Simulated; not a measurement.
# Fe2C2O6, r2SCAN: a self-consistent calculation at fixed positions

Program: an electronic-structure code (development build), plane waves with its own PAW datasets. The cell matches entry 9015260 of the Crystallography Open Database, at 1.007 times its volume per atom.

## Input

Lengths are in Å, energies in eV and positions fractional. Keys for the starting density, mixing and convergence are left out.

```yaml
crystal:
  lattice:
    - [2.268567, 3.929267, 0.0]
    - [-2.268567, 3.929267, 0.0]
    - [0.0, -2.619511, 4.533457]
  atoms:
    - { symbol: Fe, position: [0.0, 0.0, 0.0] }
    - { symbol: Fe, position: [0.5, 0.5, 0.5] }
    - { symbol: C, position: [0.25, 0.25, 0.75] }
    - { symbol: C, position: [0.75, 0.75, 0.25] }
    - { symbol: O, position: [0.5288, 0.9712, 0.75] }
    - { symbol: O, position: [0.25, 0.5288, 0.75] }
    - { symbol: O, position: [0.9712, 0.25, 0.75] }
    - { symbol: O, position: [0.4712, 0.0288, 0.25] }
    - { symbol: O, position: [0.75, 0.4712, 0.25] }
    - { symbol: O, position: [0.0288, 0.75, 0.25] }
kpoints:
  mp_grid: { grid: [5, 5, 4], shift: [0.0, 0.0, 0.5] }
magnetization:
  spin_polarized: false
scf:
  occupations: { method: fermi_dirac }
  lower_state_search: "off"
hamiltonian:
  pseudopotentials: { kind: paw }
  xc: r2scan
basis:
  ecutwfc: 500
```

## Result

- Free energy: -12883.0782 eV per cell, -1288.3078 eV per atom (its zero depends on the PAW datasets)
- Energy extrapolated to zero smearing: -12883.0781 eV per cell
- Valence electrons: 76
- k-points at the start of the run: 30
- Spin: not polarised

Electrons near each atom are the smooth valence density's integral over a sphere (radii in Å: Fe 1.40, C 1.06, O 0.95). The spheres may overlap, only waves up to 11 Å⁻¹ are summed, and the values aren't ionic charges.

| Atom | Electrons |
|---|---|
| Fe 1 | 16.20 |
| Fe 2 | 16.20 |
| C 3 | 6.22 |
| C 4 | 6.22 |
| O 5 | 6.07 |
| O 6 | 6.07 |
| O 7 | 6.07 |
| O 8 | 6.07 |
| O 9 | 6.07 |
| O 10 | 6.07 |

Long-wave Fourier components of the smooth valence density, as its integral over the cell times exp(-iG·r), in electrons:

| h k l | d, Å | Re | Im |
|---|---|---|---|
| 1 1 0 | 3.402 | 13.7 | 0.00 |
| 0 1 -1 | 3.402 | 13.7 | 0.00 |
| 1 0 -1 | 3.402 | 13.7 | 0.00 |
| 0 1 1 | 2.571 | 29.1 | 0.00 |
| 1 0 1 | 2.571 | 29.1 | 0.00 |
| 1 1 -2 | 2.571 | 29.1 | 0.00 |
| 1 2 -1 | 2.269 | 12.5 | 0.00 |
| 1 -1 0 | 2.269 | 12.5 | 0.00 |
| 2 1 -1 | 2.269 | 12.5 | 0.00 |
| 0 0 2 | 2.267 | -5.06 | 0.00 |
| 1 2 0 | 2.029 | -14.4 | 0.00 |
| 1 2 -2 | 2.029 | 14.4 | 0.00 |
| 2 1 0 | 2.029 | 14.4 | 0.00 |
| 1 -1 1 | 2.029 | -14.4 | 0.00 |

This state isn't known to be the ground state.
